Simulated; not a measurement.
# O2Hg2, a composed functional: a self-consistent calculation at fixed positions

Program: an electronic-structure code (development build), plane waves with its own PAW datasets. The cell is strained, with displaced atoms. It was generated, and needn't be a real material.

## Input

Lengths are in Å, energies in eV and positions fractional. Keys for the starting density, mixing and convergence are left out.

```yaml
crystal:
  lattice:
    - [3.477667, 0.017534, 3.654741]
    - [1.736763, -2.85631, -1.839167]
    - [1.708983, 2.805485, -1.7856]
  atoms:
    - { symbol: O, position: [0.086023, 0.41754, 0.427693] }
    - { symbol: O, position: [0.589908, 0.917288, 0.926396] }
    - { symbol: Hg, position: [0.983401, 0.98952, 0.017703] }
    - { symbol: Hg, position: [0.51127, 0.50642, 0.480851] }
kpoints:
  mp_grid: { grid: [4, 5, 5], shift: [0.5, 0.0, 0.0] }
magnetization:
  spin_polarized: false
scf:
  occupations: { method: fermi_dirac }
  lower_state_search: "off"
hamiltonian:
  pseudopotentials: { kind: paw }
  xc: { exchange: { rpw86: 0.21, b88: 0.79 }, correlation: pbe }
basis:
  ecutwfc: 420
```

## Result

- Free energy: -28861.1617 eV per cell, -7215.2904 eV per atom (its zero depends on the PAW datasets)
- Energy extrapolated to zero smearing: -28861.1497 eV per cell
- Valence electrons: 52
- k-points at the start of the run: 50
- Spin: not polarised

Electrons near each atom are the smooth valence density's integral over a sphere (radii in Å: O 0.95, Hg 1.40). The spheres may overlap, only waves up to 11 Å⁻¹ are summed, and the values aren't ionic charges.

| Atom | Electrons |
|---|---|
| O 1 | 5.48 |
| O 2 | 5.53 |
| Hg 3 | 18.59 |
| Hg 4 | 18.45 |

Long-wave Fourier components of the smooth valence density, as its integral over the cell times exp(-iG·r), in electrons:

| h k l | d, Å | Re | Im |
|---|---|---|---|
| 1 0 0 | 5.038 | 0.04 | 2.99 |
| 0 1 0 | 3.783 | -0.04 | 1.55 |
| 0 0 1 | 3.708 | -0.01 | -3.29 |
| 1 -1 0 | 3.088 | 21.1 | 8.02 |
| 1 0 -1 | 3.035 | 19.9 | 7.86 |
| 1 1 0 | 2.966 | 15.6 | 1.02 |
| 1 0 1 | 2.940 | 15.8 | 1.35 |
| 0 1 -1 | 2.830 | 31.8 | 0.70 |
| 2 0 0 | 2.519 | 24.5 | -6.22 |
| 0 1 1 | 2.497 | 25.3 | 6.74 |
| 1 -1 1 | 2.474 | 0.03 | -1.62 |
| 1 1 -1 | 2.462 | -0.09 | 5.34 |
| 1 -1 -1 | 2.283 | 0.11 | 2.85 |
| 1 1 1 | 2.194 | -0.04 | 0.49 |

This state isn't known to be the ground state.
